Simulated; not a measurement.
# TiB2O6V, a composed functional: a self-consistent calculation at fixed positions

Program: an electronic-structure code (development build), plane waves with its own PAW datasets. The cell is a known structure type with other elements put in, at an estimated volume. It was generated, and needn't be a real material.

## Input

Lengths are in Å, energies in eV and positions fractional. Keys for the starting density, mixing and convergence are left out.

```yaml
crystal:
  lattice:
    - [2.24891512, 3.89523357, 0.0]
    - [-2.24891512, 3.89523357, 0.0]
    - [-2.24891512, 1.29840784, 4.75551682]
  atoms:
    - { symbol: Ti, position: [0.5, 0.0, 0.5] }
    - { symbol: B, position: [0.27, 0.46, 0.81] }
    - { symbol: B, position: [0.73, 0.54, 0.19] }
    - { symbol: O, position: [0.524, 0.243, 0.735] }
    - { symbol: O, position: [0.233, 0.789, 0.735] }
    - { symbol: O, position: [0.978, 0.498, 0.735] }
    - { symbol: O, position: [0.476, 0.757, 0.265] }
    - { symbol: O, position: [0.767, 0.211, 0.265] }
    - { symbol: O, position: [0.022, 0.502, 0.265] }
    - { symbol: V, position: [0.0, 0.0, 0.0] }
kpoints:
  mp_grid: { grid: [5, 5, 4], shift: [0.0, 0.0, 0.5] }
magnetization:
  spin_polarized: false
scf:
  occupations: { method: gaussian, width: 0.0143 }
  lower_state_search: "off"
hamiltonian:
  pseudopotentials: { kind: paw }
  xc:
    exchange: { pbe: { weight: 1.0, kappa: 0.917, mu: 0.1217 } }
    correlation: pbe
basis:
  ecutwfc: 420
```

## Result

- Free energy: -9016.5341 eV per cell, -901.6534 eV per atom (its zero depends on the PAW datasets)
- Energy extrapolated to zero smearing: -9016.5332 eV per cell
- Valence electrons: 67
- k-points at the start of the run: 50
- Spin: not polarised

Electrons near each atom are the smooth valence density's integral over a sphere (radii in Å: Ti 1.40, B 1.15, O 0.95, V 1.40). The spheres may overlap, only waves up to 11 Å⁻¹ are summed, and the values aren't ionic charges.

| Atom | Electrons |
|---|---|
| Ti 1 | 11.51 |
| B 2 | 6.76 |
| B 3 | 6.76 |
| O 4 | 6.00 |
| O 5 | 6.00 |
| O 6 | 6.00 |
| O 7 | 6.00 |
| O 8 | 6.00 |
| O 9 | 6.00 |
| V 10 | 12.67 |

Long-wave Fourier components of the smooth valence density, as its integral over the cell times exp(-iG·r), in electrons:

| h k l | d, Å | Re | Im |
|---|---|---|---|
| 0 0 1 | 4.755 | -0.49 | 0.00 |
| 0 1 1 | 3.758 | 1.83 | 0.00 |
| 1 1 0 | 3.758 | 1.83 | 0.00 |
| 1 0 0 | 3.758 | 1.83 | 0.00 |
| 1 1 1 | 3.419 | 7.21 | 0.00 |
| 0 1 0 | 3.419 | 7.21 | 0.00 |
| 1 0 -1 | 3.419 | 7.21 | 0.00 |
| 0 1 2 | 2.631 | 21.4 | 0.00 |
| 1 1 -1 | 2.631 | 21.4 | 0.00 |
| 1 0 1 | 2.631 | 21.4 | 0.00 |
| 0 0 2 | 2.378 | -10.7 | 0.00 |
| 0 1 -1 | 2.302 | 0.41 | 0.00 |
| 1 0 -2 | 2.302 | 0.41 | 0.00 |
| 1 1 2 | 2.302 | 0.42 | 0.00 |

This state isn't known to be the ground state.
